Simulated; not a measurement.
# Co10V5Ga5, PBE: a self-consistent calculation at fixed positions

Program: an electronic-structure code (development build), plane waves with its own PAW datasets. The cell is a slab in vacuum. It was generated, and needn't be a real material.

## Input

Lengths are in Å, energies in eV and positions fractional. Keys for the starting density, mixing and convergence are left out.

```yaml
crystal:
  lattice:
    - [3.931055, 0.0, 0.0]
    - [1.829827, -3.566549, 0.0]
    - [0.0, 0.0, 32.32053709]
  atoms:
    - { symbol: Co, position: [0.383049, 0.394005, 0.2874682] }
    - { symbol: Co, position: [0.634979, 0.789084, 0.38753358] }
    - { symbol: Co, position: [0.894608, 0.170067, 0.48501044] }
    - { symbol: Co, position: [0.208524, 0.538724, 0.58720285] }
    - { symbol: Co, position: [0.464129, 0.925777, 0.68920762] }
    - { symbol: Co, position: [0.013463, 0.068941, 0.34228852] }
    - { symbol: Co, position: [0.256572, 0.476419, 0.43886415] }
    - { symbol: Co, position: [0.561737, 0.849841, 0.53727123] }
    - { symbol: Co, position: [0.843445, 0.194735, 0.63864354] }
    - { symbol: Co, position: [0.131899, 0.60605, 0.73700932] }
    - { symbol: V, position: [0.692928, 0.746007, 0.31683515] }
    - { symbol: V, position: [0.975772, 0.089214, 0.41196836] }
    - { symbol: V, position: [0.268694, 0.460884, 0.5165573] }
    - { symbol: V, position: [0.554718, 0.846452, 0.61523098] }
    - { symbol: V, position: [0.797382, 0.262664, 0.71420024] }
    - { symbol: Ga, position: [0.070184, 0.049626, 0.26299068] }
    - { symbol: Ga, position: [0.303453, 0.412275, 0.36703917] }
    - { symbol: Ga, position: [0.590518, 0.83059, 0.46375897] }
    - { symbol: Ga, position: [0.87913, 0.199252, 0.56600064] }
    - { symbol: Ga, position: [0.154691, 0.589212, 0.66266393] }
kpoints:
  mp_grid: { grid: [5, 5, 1], shift: [0.5, 0.5, 0.0] }
magnetization:
  spin_polarized: false
scf:
  occupations: { method: fermi_dirac }
hamiltonian:
  pseudopotentials: { kind: paw }
  xc: pbe
efield:
  axis: 3
  dipole_correction: true
basis:
  ecutwfc: 420
```

## Result

- Free energy: -84738.4529 eV per cell, -4236.9226 eV per atom (its zero depends on the PAW datasets)
- Energy extrapolated to zero smearing: -84738.0587 eV per cell
- Valence electrons: 300
- k-points at the start of the run: 13
- Spin: not polarised

Electrons near each atom are the smooth valence density's integral over a sphere (radii in Å: Co 1.39, V 1.40, Ga 1.40). The spheres may overlap, only waves up to 11 Å⁻¹ are summed, and the values aren't ionic charges.

| Atom | Electrons |
|---|---|
| Co 1 | 16.84 |
| Co 2 | 17.37 |
| Co 3 | 17.15 |
| Co 4 | 17.22 |
| Co 5 | 17.05 |
| Co 6 | 17.30 |
| Co 7 | 17.20 |
| Co 8 | 17.17 |
| Co 9 | 17.26 |
| Co 10 | 16.56 |
| V 11 | 12.50 |
| V 12 | 12.81 |
| V 13 | 12.67 |
| V 14 | 12.69 |
| V 15 | 12.36 |
| Ga 16 | 12.06 |
| Ga 17 | 12.85 |
| Ga 18 | 12.76 |
| Ga 19 | 12.74 |
| Ga 20 | 12.77 |

Long-wave Fourier components of the smooth valence density, as its integral over the cell times exp(-iG·r), in electrons:

| h k l | d, Å | Re | Im |
|---|---|---|---|
| 0 0 1 | 32.321 | -191 | 3.48 |
| 0 0 2 | 16.160 | 0.79 | 0.68 |
| 0 0 3 | 10.774 | 62.9 | -5.97 |
| 0 0 4 | 8.080 | -3.17 | 3.18 |
| 0 0 5 | 6.464 | -31.7 | 3.51 |
| 0 0 6 | 5.387 | -2.18 | -4.34 |
| 0 0 7 | 4.617 | 22.6 | -0.20 |
| 0 0 8 | 4.040 | 3.90 | 3.20 |
| 0 0 9 | 3.591 | -18.2 | -4.28 |
| 0 1 0 | 3.567 | 2.68 | -2.03 |
| 0 1 1 | 3.545 | -14.0 | -9.79 |
| 0 1 -1 | 3.545 | 6.63 | 11.2 |
| 1 0 0 | 3.498 | 7.66 | -11.7 |
| 0 1 2 | 3.483 | 2.64 | 3.39 |

This state isn't known to be the ground state.
